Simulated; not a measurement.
# Mo4Fe8, a composed functional: a self-consistent calculation at fixed positions

Program: an electronic-structure code (development build), plane waves with its own PAW datasets. The cell is strained, with displaced atoms. It was generated, and needn't be a real material.

## Input

Lengths are in Å, energies in eV and positions fractional. Keys for the starting density, mixing and convergence are left out.

```yaml
crystal:
  lattice:
    - [4.733371, 0.033526, -0.061792]
    - [-2.337652, 4.048205, 0.020319]
    - [-0.10269, -0.020296, 7.854541]
  atoms:
    - { symbol: Mo, position: [0.347937, 0.697037, 0.554322] }
    - { symbol: Mo, position: [0.687875, 0.346978, 0.070713] }
    - { symbol: Mo, position: [0.323978, 0.654398, 0.941978] }
    - { symbol: Mo, position: [0.647159, 0.304266, 0.422283] }
    - { symbol: Fe, position: [0.015204, 0.032502, 0.487056] }
    - { symbol: Fe, position: [0.001079, 0.017651, 0.995561] }
    - { symbol: Fe, position: [0.17949, 0.346467, 0.252343] }
    - { symbol: Fe, position: [0.828176, 0.164305, 0.764474] }
    - { symbol: Fe, position: [0.642712, 0.828241, 0.259204] }
    - { symbol: Fe, position: [0.815976, 0.654672, 0.766338] }
    - { symbol: Fe, position: [0.2048, 0.83203, 0.257356] }
    - { symbol: Fe, position: [0.318571, 0.163746, 0.727837] }
kpoints:
  mp_grid: { grid: [5, 5, 3], shift: [0.0, 0.5, 0.5] }
magnetization:
  spin_polarized: false
scf:
  occupations: { method: fermi_dirac, width: 0.0155 }
  lower_state_search: "off"
hamiltonian:
  pseudopotentials: { kind: paw }
  xc:
    exchange: { pbe: { weight: 1.0, kappa: 0.472, mu: 0.264 } }
    correlation: pbesol
basis:
  ecutwfc: 420
```

## Result

- Free energy: -55862.5284 eV per cell, -4655.2107 eV per atom (its zero depends on the PAW datasets)
- Energy extrapolated to zero smearing: -55862.5204 eV per cell
- Valence electrons: 184
- k-points at the start of the run: 38
- Spin: not polarised

Electrons near each atom are the smooth valence density's integral over a sphere (radii in Å: Mo 1.40, Fe 1.40). The spheres may overlap, only waves up to 11 Å⁻¹ are summed, and the values aren't ionic charges.

| Atom | Electrons |
|---|---|
| Mo 1 | 12.68 |
| Mo 2 | 12.67 |
| Mo 3 | 12.63 |
| Mo 4 | 12.79 |
| Fe 5 | 16.34 |
| Fe 6 | 16.27 |
| Fe 7 | 16.53 |
| Fe 8 | 16.32 |
| Fe 9 | 16.58 |
| Fe 10 | 16.21 |
| Fe 11 | 16.61 |
| Fe 12 | 16.26 |

Long-wave Fourier components of the smooth valence density, as its integral over the cell times exp(-iG·r), in electrons:

| h k l | d, Å | Re | Im |
|---|---|---|---|
| 0 0 1 | 7.853 | -0.78 | -3.70 |
| 1 0 0 | 4.115 | 13.5 | -3.80 |
| 0 1 0 | 4.065 | 19.5 | -3.55 |
| 1 -1 0 | 4.065 | 15.0 | 6.23 |
| 0 0 2 | 3.926 | -24.9 | 8.26 |
| 1 0 -1 | 3.683 | 17.6 | 0.77 |
| 1 -1 -1 | 3.639 | -11.5 | -4.10 |
| 0 1 -1 | 3.617 | -15.2 | 0.44 |
| 1 0 1 | 3.608 | -7.48 | 10.5 |
| 0 1 1 | 3.603 | 4.36 | 2.53 |
| 1 -1 1 | 3.581 | 11.6 | 6.33 |
| 1 0 -2 | 2.877 | 11.3 | -5.17 |
| 1 -1 -2 | 2.853 | 6.55 | 0.42 |
| 0 1 -2 | 2.831 | 6.30 | -3.39 |

This state isn't known to be the ground state.
